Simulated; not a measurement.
# Hg8O4Cl4, PBE: a self-consistent calculation at fixed positions

Program: an electronic-structure code (development build), plane waves with its own PAW datasets. The cell is a crystal's, with a point defect. It was generated, and needn't be a real material.

## Input

Lengths are in Å, energies in eV and positions fractional. Keys for the starting density, mixing and convergence are left out.

```yaml
crystal:
  lattice:
    - [0.018149, 5.997534, 0.007826]
    - [2.10084, -2.984894, 5.63036]
    - [7.610204, 0.016066, -5.617116]
  atoms:
    - { symbol: Hg, position: [0.502727, 0.485638, 0.501703] }
    - { symbol: Hg, position: [0.997653, 0.495324, 0.986031] }
    - { symbol: Hg, position: [0.58667, 0.98473, 0.755679] }
    - { symbol: O, position: [0.398005, 0.007833, 0.247887] }
    - { symbol: Hg, position: [0.233564, 0.100122, 0.89219] }
    - { symbol: Hg, position: [0.135217, 0.882299, 0.597354] }
    - { symbol: Hg, position: [0.757723, 0.900401, 0.105327] }
    - { symbol: Hg, position: [0.856569, 0.099706, 0.384572] }
    - { symbol: O, position: [0.263536, 0.140308, 0.423719] }
    - { symbol: O, position: [0.109196, 0.849499, 0.068965] }
    - { symbol: Hg, position: [0.722963, 0.839568, 0.567281] }
    - { symbol: O, position: [0.924133, 0.169086, 0.950984] }
    - { symbol: Cl, position: [0.494322, 0.395771, 0.134257] }
    - { symbol: Cl, position: [0.120016, 0.607801, 0.345952] }
    - { symbol: Cl, position: [0.519349, 0.611594, 0.853322] }
    - { symbol: Cl, position: [0.897817, 0.393963, 0.652733] }
kpoints:
  mp_grid: { grid: [4, 3, 2], shift: [0.0, 0.5, 0.5] }
magnetization:
  spin_polarized: false
scf:
  occupations: { method: fermi_dirac }
  lower_state_search: "off"
hamiltonian:
  pseudopotentials: { kind: paw }
  xc: pbe
basis:
  ecutwfc: 420
```

## Result

- Free energy: -117077.4972 eV per cell, -7317.3436 eV per atom (its zero depends on the PAW datasets)
- Energy extrapolated to zero smearing: -117077.3802 eV per cell
- Valence electrons: 212
- k-points at the start of the run: 12
- Spin: not polarised

Electrons near each atom are the smooth valence density's integral over a sphere (radii in Å: Hg 1.40, O 0.95, Cl 1.28). The spheres may overlap, only waves up to 11 Å⁻¹ are summed, and the values aren't ionic charges.

| Atom | Electrons |
|---|---|
| Hg 1 | 19.26 |
| Hg 2 | 18.67 |
| Hg 3 | 19.05 |
| O 4 | 5.17 |
| Hg 5 | 18.58 |
| Hg 6 | 18.73 |
| Hg 7 | 18.48 |
| Hg 8 | 18.57 |
| O 9 | 5.43 |
| O 10 | 5.42 |
| Hg 11 | 19.95 |
| O 12 | 5.61 |
| Cl 13 | 6.14 |
| Cl 14 | 6.13 |
| Cl 15 | 6.19 |
| Cl 16 | 6.15 |

Long-wave Fourier components of the smooth valence density, as its integral over the cell times exp(-iG·r), in electrons:

| h k l | d, Å | Re | Im |
|---|---|---|---|
| 0 0 1 | 9.097 | -9.91 | 17.9 |
| 0 1 0 | 5.786 | 43.5 | 11.1 |
| 0 1 -1 | 5.630 | 2.09 | -20.6 |
| 1 0 0 | 5.337 | 8.49 | 16.9 |
| 1 -1 0 | 5.312 | 18.7 | 13.5 |
| 1 -1 1 | 4.872 | -11.6 | -9.56 |
| 1 0 -1 | 4.870 | 10.7 | 0.23 |
| 0 0 2 | 4.548 | 40.6 | -4.50 |
| 1 0 1 | 4.376 | 23.2 | -18.0 |
| 0 1 1 | 4.370 | -10.7 | -1.36 |
| 1 -1 -1 | 4.348 | -26.6 | 3.42 |
| 0 1 -2 | 4.174 | -67.3 | 8.12 |
| 1 -1 2 | 3.701 | 21.5 | -11.6 |
| 1 0 -2 | 3.692 | 2.67 | -3.21 |

This state isn't known to be the ground state.
